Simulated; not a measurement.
# Co4Pr4Al2, PBE: a self-consistent calculation at fixed positions

Program: an electronic-structure code (development build), plane waves with its own PAW datasets. The cell is strained, with displaced atoms. It was generated, and needn't be a real material.

## Input

Lengths are in Å, energies in eV and positions fractional. Keys for the starting density, mixing and convergence are left out.

```yaml
crystal:
  lattice:
    - [4.779124, 2.772817, 0.05909]
    - [4.789055, -2.789806, 0.019385]
    - [1.795569, -0.056609, -7.510627]
  atoms:
    - { symbol: Co, position: [0.287349, 0.979274, 0.000634] }
    - { symbol: Co, position: [0.983171, 0.722429, 0.518476] }
    - { symbol: Co, position: [0.740054, 0.991455, 0.999671] }
    - { symbol: Co, position: [0.013593, 0.284634, 0.490989] }
    - { symbol: Pr, position: [0.51139, 0.17251, 0.652879] }
    - { symbol: Pr, position: [0.771223, 0.51378, 0.859653] }
    - { symbol: Pr, position: [0.527539, 0.777508, 0.336768] }
    - { symbol: Pr, position: [0.191831, 0.522512, 0.151953] }
    - { symbol: Al, position: [0.141542, 0.85087, 0.752585] }
    - { symbol: Al, position: [0.871854, 0.111495, 0.268909] }
kpoints:
  mp_grid: { grid: [4, 4, 3], shift: [0.0, 0.0, 0.0] }
magnetization:
  spin_polarized: false
scf:
  occupations: { method: fermi_dirac }
  lower_state_search: "off"
hamiltonian:
  pseudopotentials: { kind: paw }
  xc: pbe
basis:
  ecutwfc: 420
```

## Result

- Free energy: -49319.1930 eV per cell, -4931.9193 eV per atom (its zero depends on the PAW datasets)
- Energy extrapolated to zero smearing: -49318.4303 eV per cell
- Valence electrons: 126
- k-points at the start of the run: 26
- Spin: not polarised

Electrons near each atom are the smooth valence density's integral over a sphere (radii in Å: Co 1.39, Pr 1.40, Al 1.40). The spheres may overlap, only waves up to 11 Å⁻¹ are summed, and the values aren't ionic charges.

| Atom | Electrons |
|---|---|
| Co 1 | 16.67 |
| Co 2 | 16.73 |
| Co 3 | 16.69 |
| Co 4 | 16.63 |
| Pr 5 | 10.51 |
| Pr 6 | 10.50 |
| Pr 7 | 10.49 |
| Pr 8 | 10.53 |
| Al 9 | 2.20 |
| Al 10 | 2.21 |

Long-wave Fourier components of the smooth valence density, as the integral over the cell of the density times exp(-iG·r), in electrons:

| h k l | d, Å | Re | Im |
|---|---|---|---|
| 0 0 1 | 7.524 | 1.26 | 0.05 |
| 0 1 0 | 4.777 | 14.2 | 6.19 |
| 1 0 0 | 4.776 | 14.2 | 3.34 |
| 1 1 0 | 4.662 | -19.2 | 0.11 |
| 1 1 1 | 4.434 | 3.75 | -1.31 |
| 0 1 1 | 4.288 | 30.5 | 5.81 |
| 1 0 1 | 4.234 | -32.0 | -0.99 |
| 1 0 -1 | 3.857 | -12.4 | 0.12 |
| 0 1 -1 | 3.819 | 13.6 | 1.93 |
| 0 0 2 | 3.762 | 43.4 | -1.49 |
| 1 1 -1 | 3.616 | 8.10 | -0.32 |
| 1 1 2 | 3.314 | 17.7 | 0.66 |
| 0 1 2 | 3.158 | 16.2 | -0.86 |
| 1 0 2 | 3.115 | 13.2 | -1.48 |

This state isn't known to be the ground state. Spin polarisation was switched off, and a magnetic state may lie much lower.
